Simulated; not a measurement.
# Rh2Pb2, PBE: a self-consistent calculation at fixed positions

Program: an electronic-structure code (development build), plane waves with its own PAW datasets. The cell is a known structure type with other elements put in, at an estimated volume. It was generated, and needn't be a real material.

## Input

Lengths are in Å, energies in eV and positions fractional. Keys for the starting density, mixing and convergence are left out.

```yaml
crystal:
  lattice:
    - [4.142516, 0.0, 0.0]
    - [-2.071258, 3.587526, 0.0]
    - [0.0, 0.0, 5.730109]
  atoms:
    - { symbol: Rh, position: [0.0, 0.0, 0.0] }
    - { symbol: Rh, position: [0.0, 0.0, 0.5] }
    - { symbol: Pb, position: [0.33333, 0.66667, 0.25] }
    - { symbol: Pb, position: [0.66666, 0.33333, 0.75] }
kpoints:
  mp_grid: { grid: [5, 5, 3], shift: [0.0, 0.0, 0.0] }
magnetization:
  spin_polarized: false
scf:
  occupations: { method: fermi_dirac, width: 0.0612 }
  lower_state_search: "off"
hamiltonian:
  pseudopotentials: { kind: paw }
  xc: pbe
basis:
  ecutwfc: 420
```

## Result

- Free energy: -36618.7538 eV per cell, -9154.6884 eV per atom (its zero depends on the PAW datasets)
- Energy extrapolated to zero smearing: -36618.7399 eV per cell
- Valence electrons: 62
- k-points at the start of the run: 10
- Spin: not polarised

Electrons near each atom are the smooth valence density's integral over a sphere (radii in Å: Rh 1.40, Pb 1.40). The spheres may overlap, only waves up to 11 Å⁻¹ are summed, and the values aren't ionic charges.

| Atom | Electrons |
|---|---|
| Rh 1 | 16.27 |
| Rh 2 | 16.27 |
| Pb 3 | 12.13 |
| Pb 4 | 12.13 |

Long-wave Fourier components of the smooth valence density, as the integral over the cell of the density times exp(-iG·r), in electrons:

| h k l | d, Å | Re | Im |
|---|---|---|---|
| 1 0 0 | 3.587 | 15.7 | 0.00 |
| 1 -1 0 | 3.587 | 15.7 | 0.00 |
| 0 1 0 | 3.587 | 15.7 | 0.00 |
| 1 0 1 | 3.041 | -13.1 | 0.00 |
| 1 0 -1 | 3.041 | 13.1 | 0.00 |
| 1 -1 1 | 3.041 | 13.1 | 0.00 |
| 1 -1 -1 | 3.041 | -13.1 | 0.00 |
| 0 1 1 | 3.041 | 13.1 | 0.00 |
| 0 1 -1 | 3.041 | -13.1 | 0.00 |
| 0 0 2 | 2.865 | 6.34 | 0.00 |
| 0 1 2 | 2.239 | 20.9 | 0.00 |
| 0 1 -2 | 2.239 | 20.9 | 0.00 |
| 1 0 2 | 2.239 | 20.9 | 0.00 |
| 1 0 -2 | 2.239 | 20.9 | 0.00 |

This state isn't known to be the ground state.
